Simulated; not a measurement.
# Br2Yb2O2, PBE: a self-consistent calculation at fixed positions

Program: an electronic-structure code (development build), plane waves with its own PAW datasets. The cell matches entry 1542172 of the Crystallography Open Database, at 0.970 times its volume per atom.

## Input

Lengths are in Å, energies in eV and positions fractional. Keys for the starting density, mixing and convergence are left out.

```yaml
crystal:
  lattice:
    - [3.746825, 0.0, 0.0]
    - [0.0, 3.746825, 0.0]
    - [0.0, 0.0, 8.225849]
  atoms:
    - { symbol: Br, position: [0.0, 0.5, 0.67] }
    - { symbol: Br, position: [0.5, 0.0, 0.33] }
    - { symbol: Yb, position: [0.0, 0.5, 0.133] }
    - { symbol: Yb, position: [0.5, 0.0, 0.867] }
    - { symbol: O, position: [0.0, 0.0, 0.0] }
    - { symbol: O, position: [0.5, 0.5, 0.0] }
kpoints:
  mp_grid: { grid: [5, 5, 3], shift: [0.0, 0.0, 0.5] }
magnetization:
  spin_polarized: false
scf:
  occupations: { method: fermi_dirac }
  lower_state_search: "off"
hamiltonian:
  pseudopotentials: { kind: paw }
  xc: pbe
basis:
  ecutwfc: 420
```

## Result

- Free energy: -34300.4575 eV per cell, -5716.7429 eV per atom (its zero depends on the PAW datasets)
- Energy extrapolated to zero smearing: -34300.2134 eV per cell
- Valence electrons: 74
- k-points at the start of the run: 12
- Spin: not polarised

Electrons near each atom are the smooth valence density's integral over a sphere (radii in Å: Br 1.40, Yb 1.40, O 0.95). The spheres may overlap, only waves up to 11 Å⁻¹ are summed, and the values aren't ionic charges.

| Atom | Electrons |
|---|---|
| Br 1 | 6.10 |
| Br 2 | 6.10 |
| Yb 3 | 22.23 |
| Yb 4 | 22.23 |
| O 5 | 5.78 |
| O 6 | 5.78 |

Long-wave Fourier components of the smooth valence density, as its integral over the cell times exp(-iG·r), in electrons:

| h k l | d, Å | Re | Im |
|---|---|---|---|
| 0 0 1 | 8.226 | 35.7 | 0.00 |
| 0 0 2 | 4.113 | 2.04 | 0.00 |
| 0 1 1 | 3.410 | 0.00 | 19.7 |
| 0 1 -1 | 3.410 | 0.00 | -19.7 |
| 1 0 1 | 3.410 | 0.00 | -19.7 |
| 1 0 -1 | 3.410 | 0.00 | 19.7 |
| 0 1 2 | 2.770 | 0.00 | 35.1 |
| 0 1 -2 | 2.770 | 0.00 | -35.1 |
| 1 0 2 | 2.770 | 0.00 | -35.1 |
| 1 0 -2 | 2.770 | 0.00 | 35.1 |
| 0 0 3 | 2.742 | -11.8 | 0.00 |
| 1 1 0 | 2.649 | -26.2 | 0.00 |
| 1 -1 0 | 2.649 | -26.2 | 0.00 |
| 1 1 1 | 2.522 | -9.74 | 0.00 |

This state isn't known to be the ground state.
